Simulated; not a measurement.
# Ir2B2Sm, r2SCAN: a self-consistent calculation at fixed positions

Program: an electronic-structure code (development build), plane waves with its own PAW datasets. The cell is a known structure type with other elements put in, at an estimated volume. It was generated, and needn't be a real material.

## Input

Lengths are in Å, energies in eV and positions fractional. Keys for the starting density, mixing and convergence are left out.

```yaml
crystal:
  lattice:
    - [0.0, 3.817456, 0.0]
    - [3.817456, 0.0, 0.0]
    - [1.908728, 1.908728, -4.705345]
  atoms:
    - { symbol: Ir, position: [0.75, 0.25, 0.5] }
    - { symbol: Ir, position: [0.25, 0.75, 0.5] }
    - { symbol: B, position: [0.375, 0.375, 0.25] }
    - { symbol: B, position: [0.625, 0.625, 0.75] }
    - { symbol: Sm, position: [0.0, 0.0, 0.0] }
kpoints:
  mp_grid: { grid: [5, 5, 4], shift: [0.5, 0.5, 0.5] }
magnetization:
  spin_polarized: false
scf:
  occupations: { method: fermi_dirac }
  lower_state_search: standard
hamiltonian:
  pseudopotentials: { kind: paw }
  xc: r2scan
basis:
  ecutwfc: 500
```

## Result

- Free energy: -32467.0249 eV per cell, -6493.4050 eV per atom (its zero depends on the PAW datasets)
- Energy extrapolated to zero smearing: -32466.9395 eV per cell
- Valence electrons: 56
- k-points at the start of the run: 50 (the crystal's symmetry wasn't imposed)
- Spin: not polarised

Electrons near each atom are the smooth valence density's integral over a sphere (radii in Å: Ir 1.40, B 1.15, Sm 1.40). The spheres may overlap, only waves up to 11 Å⁻¹ are summed, and the values aren't ionic charges.

| Atom | Electrons |
|---|---|
| Ir 1 | 16.40 |
| Ir 2 | 16.40 |
| B 3 | 2.87 |
| B 4 | 2.87 |
| Sm 5 | 13.81 |

Long-wave Fourier components of the smooth valence density, as its integral over the cell times exp(-iG·r), in electrons:

| h k l | d, Å | Re | Im |
|---|---|---|---|
| 0 0 1 | 4.705 | -15.1 | 0.00 |
| 0 1 0 | 3.538 | 7.62 | 0.00 |
| 0 1 1 | 3.538 | 7.62 | 0.00 |
| 1 0 0 | 3.538 | 7.62 | 0.00 |
| 1 0 1 | 3.538 | 7.62 | 0.00 |
| 1 1 1 | 2.699 | -7.82 | 0.00 |
| 1 -1 0 | 2.699 | -7.82 | 0.00 |
| 0 1 -1 | 2.424 | 7.99 | 0.00 |
| 1 0 -1 | 2.424 | 7.99 | 0.00 |
| 0 1 2 | 2.424 | 7.99 | 0.00 |
| 1 0 2 | 2.424 | 7.99 | 0.00 |
| 0 0 2 | 2.353 | 19.5 | 0.00 |
| 1 1 0 | 2.341 | 21.2 | 0.00 |
| 1 -1 1 | 2.341 | 21.2 | 0.00 |

This state isn't known to be the ground state.
